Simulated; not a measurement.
# O4F4Sb4, a composed functional: a self-consistent calculation at fixed positions

Program: an electronic-structure code (development build), plane waves with its own PAW datasets. The cell is strained, with displaced atoms. It was generated, and needn't be a real material.

## Input

Lengths are in Å, energies in eV and positions fractional. Keys for the starting density, mixing and convergence are left out.

```yaml
crystal:
  lattice:
    - [9.042389, 0.036135, 0.018293]
    - [0.016693, 4.147805, -0.007785]
    - [0.011304, -0.010414, 5.502421]
  atoms:
    - { symbol: O, position: [0.09568, 0.747431, 0.091319] }
    - { symbol: O, position: [0.447378, 0.265059, 0.625907] }
    - { symbol: O, position: [0.536445, 0.766589, 0.366972] }
    - { symbol: O, position: [0.964109, 0.263082, 0.93722] }
    - { symbol: F, position: [0.253583, 0.259552, 0.096692] }
    - { symbol: F, position: [0.245081, 0.760826, 0.580436] }
    - { symbol: F, position: [0.768848, 0.236059, 0.470739] }
    - { symbol: F, position: [0.732739, 0.723765, 0.979419] }
    - { symbol: Sb, position: [0.073375, 0.273119, 0.23736] }
    - { symbol: Sb, position: [0.442059, 0.723204, 0.730628] }
    - { symbol: Sb, position: [0.574208, 0.304286, 0.279617] }
    - { symbol: Sb, position: [0.911684, 0.788993, 0.78677] }
kpoints:
  mp_grid: { grid: [2, 4, 3], shift: [0.0, 0.5, 0.5] }
magnetization:
  spin_polarized: false
scf:
  occupations: { method: fermi_dirac, width: 0.0179 }
  lower_state_search: "off"
hamiltonian:
  pseudopotentials: { kind: paw }
  xc: { exchange: { rpw86: 0.31, b88: 0.69 }, correlation: pbesol }
basis:
  ecutwfc: 420
```

## Result

- Free energy: -31631.8305 eV per cell, -2635.9859 eV per atom (its zero depends on the PAW datasets)
- Energy extrapolated to zero smearing: -31631.8305 eV per cell
- Valence electrons: 112
- k-points at the start of the run: 12
- Spin: not polarised

Electrons near each atom are the smooth valence density's integral over a sphere (radii in Å: O 0.95, F 0.96, Sb 1.40). The spheres may overlap, only waves up to 11 Å⁻¹ are summed, and the values aren't ionic charges.

| Atom | Electrons |
|---|---|
| O 1 | 5.59 |
| O 2 | 5.70 |
| O 3 | 5.70 |
| O 4 | 5.73 |
| F 5 | 6.81 |
| F 6 | 6.70 |
| F 7 | 6.68 |
| F 8 | 6.72 |
| Sb 9 | 13.64 |
| Sb 10 | 13.20 |
| Sb 11 | 13.05 |
| Sb 12 | 12.94 |

Long-wave Fourier components of the smooth valence density, as its integral over the cell times exp(-iG·r), in electrons:

| h k l | d, Å | Re | Im |
|---|---|---|---|
| 1 0 0 | 9.042 | -1.65 | -0.36 |
| 0 0 1 | 5.502 | 1.89 | -2.20 |
| 1 0 1 | 4.709 | 18.1 | -1.69 |
| 1 0 -1 | 4.692 | 22.0 | 1.42 |
| 2 0 0 | 4.521 | 17.8 | -2.25 |
| 0 1 0 | 4.148 | -5.18 | 0.17 |
| 1 1 0 | 3.781 | 4.55 | -2.68 |
| 1 -1 0 | 3.759 | 5.51 | 4.16 |
| 2 0 1 | 3.500 | -37.0 | -1.72 |
| 2 0 -1 | 3.486 | 36.2 | -3.50 |
| 0 1 -1 | 3.318 | 31.3 | -1.21 |
| 0 1 1 | 3.306 | -33.8 | 7.64 |
| 1 1 -1 | 3.119 | -14.4 | -4.72 |
| 1 1 1 | 3.114 | -22.3 | 3.09 |

This state isn't known to be the ground state.
